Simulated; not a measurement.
# RePd3, PBE with spin-orbit coupling: a self-consistent calculation at fixed positions

Program: an electronic-structure code (development build), plane waves with its own PAW datasets. The cell is a known structure type with other elements put in, then strained and with its atoms displaced. It was generated, and needn't be a real material.

## Input

Lengths are in Å, energies in eV and positions fractional. Keys for the starting density, mixing and convergence are left out.

```yaml
crystal:
  lattice:
    - [3.91316, -0.000845, 0.00188]
    - [-0.000845, 3.912441, -0.000462]
    - [0.00188, -0.000462, 3.912176]
  atoms:
    - { symbol: Re, position: [0.983522, 0.010636, 0.992748], spin: 2, spin_axis: [0.00048, -0.00012, 1.0] }
    - { symbol: Pd, position: [0.019509, 0.566873, 0.580323], spin: 1, spin_axis: [0.00048, -0.00012, 1.0] }
    - { symbol: Pd, position: [0.460775, 0.033938, 0.449418], spin: 1, spin_axis: [0.00048, -0.00012, 1.0] }
    - { symbol: Pd, position: [0.536943, 0.528845, 0.931761], spin: 1, spin_axis: [0.00048, -0.00012, 1.0] }
kpoints:
  mp_grid: { grid: [5, 5, 5], shift: [0.0, 0.0, 0.0] }
magnetization:
  noncollinear: true
  spin_orbit: true
scf:
  occupations: { method: fermi_dirac }
hamiltonian:
  pseudopotentials: { kind: paw_fr }
  xc: pbe
basis:
  ecutwfc: 420
```

## Result

- Free energy: -31817.1450 eV per cell, -7954.2862 eV per atom (its zero depends on the PAW datasets)
- Energy extrapolated to zero smearing: -31817.0568 eV per cell
- Valence electrons: 69
- k-points at the start of the run: 125
- Spin: spinor wavefunctions, with every site's spin moment under 0.01 μB

Electrons near each atom are the smooth valence density's integral over a sphere (radii in Å: Re 1.40, Pd 1.40). The spheres may overlap, only waves up to 11 Å⁻¹ are summed, and the values aren't ionic charges.

| Atom | Electrons |
|---|---|
| Re 1 | 13.64 |
| Pd 2 | 17.79 |
| Pd 3 | 17.50 |
| Pd 4 | 17.69 |

Long-wave Fourier components of the smooth valence density, as its integral over the cell times exp(-iG·r), in electrons:

| h k l | d, Å | Re | Im |
|---|---|---|---|
| 1 0 0 | 3.913 | -2.86 | -0.80 |
| 0 1 0 | 3.912 | -2.37 | 4.51 |
| 0 0 1 | 3.912 | -2.31 | 8.54 |
| 1 0 1 | 2.768 | -2.86 | 11.2 |
| 1 -1 0 | 2.767 | -1.88 | -7.33 |
| 0 1 -1 | 2.767 | -0.06 | 11.8 |
| 1 1 0 | 2.766 | -2.73 | 1.15 |
| 0 1 1 | 2.766 | -7.35 | -12.6 |
| 1 0 -1 | 2.765 | -0.35 | 2.23 |
| 1 -1 1 | 2.260 | 28.3 | 8.73 |
| 1 1 1 | 2.259 | 26.8 | -3.94 |
| 1 -1 -1 | 2.258 | 27.9 | 4.18 |
| 1 1 -1 | 2.258 | 28.4 | -9.32 |
| 2 0 0 | 1.957 | 23.8 | -0.66 |

This state isn't known to be the ground state.
